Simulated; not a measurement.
# Ru2Ag4, a composed functional: a self-consistent calculation at fixed positions

Program: an electronic-structure code (development build), plane waves with its own PAW datasets. The cell is a known structure type with other elements put in, at an estimated volume. It was generated, and needn't be a real material.

## Input

Lengths are in Å, energies in eV and positions fractional. Keys for the starting density, mixing and convergence are left out.

```yaml
crystal:
  lattice:
    - [5.48251018, 0.0, 0.0]
    - [0.0, 5.48251018, 0.0]
    - [0.0, 0.0, 3.78550224]
  atoms:
    - { symbol: Ru, position: [0.0, 0.0, 0.0] }
    - { symbol: Ru, position: [0.5, 0.5, 0.5] }
    - { symbol: Ag, position: [0.3053, 0.3053, 0.0] }
    - { symbol: Ag, position: [0.1947, 0.8053, 0.5] }
    - { symbol: Ag, position: [0.6947, 0.6947, 0.0] }
    - { symbol: Ag, position: [0.8053, 0.1947, 0.5] }
kpoints:
  mp_grid: { grid: [4, 4, 5], shift: [0.0, 0.0, 0.0] }
magnetization:
  spin_polarized: false
scf:
  occupations: { method: tetrahedron }
  lower_state_search: "off"
hamiltonian:
  pseudopotentials: { kind: paw }
  xc: { exchange: r2scan, correlation: pbe }
basis:
  ecutwfc: 500
```

## Result

- Free energy: -42183.4543 eV per cell, -7030.5757 eV per atom (its zero depends on the PAW datasets)
- Valence electrons: 108
- k-points at the start of the run: 18
- Spin: not polarised

Electrons near each atom are the smooth valence density's integral over a sphere (radii in Å: Ru 1.40, Ag 1.40). The spheres may overlap, only waves up to 11 Å⁻¹ are summed, and the values aren't ionic charges.

| Atom | Electrons |
|---|---|
| Ru 1 | 15.59 |
| Ru 2 | 15.59 |
| Ag 3 | 18.37 |
| Ag 4 | 18.37 |
| Ag 5 | 18.37 |
| Ag 6 | 18.37 |

Long-wave Fourier components of the smooth valence density, as its integral over the cell times exp(-iG·r), in electrons:

| h k l | d, Å | Re | Im |
|---|---|---|---|
| 1 1 0 | 3.877 | 30.1 | 0.00 |
| 1 -1 0 | 3.877 | 30.1 | 0.00 |
| 0 1 1 | 3.115 | 2.35 | 0.00 |
| 0 1 -1 | 3.115 | 2.35 | 0.00 |
| 1 0 1 | 3.115 | 2.35 | 0.00 |
| 1 0 -1 | 3.115 | 2.35 | 0.00 |
| 0 2 0 | 2.741 | -18.3 | 0.00 |
| 2 0 0 | 2.741 | -18.3 | 0.00 |
| 1 1 1 | 2.708 | -41.1 | 0.00 |
| 1 1 -1 | 2.708 | -41.1 | 0.00 |
| 1 -1 1 | 2.708 | 41.1 | 0.00 |
| 1 -1 -1 | 2.708 | 41.1 | 0.00 |
| 1 2 0 | 2.452 | 25.5 | 0.00 |
| 1 -2 0 | 2.452 | -25.5 | 0.00 |

This state isn't known to be the ground state.
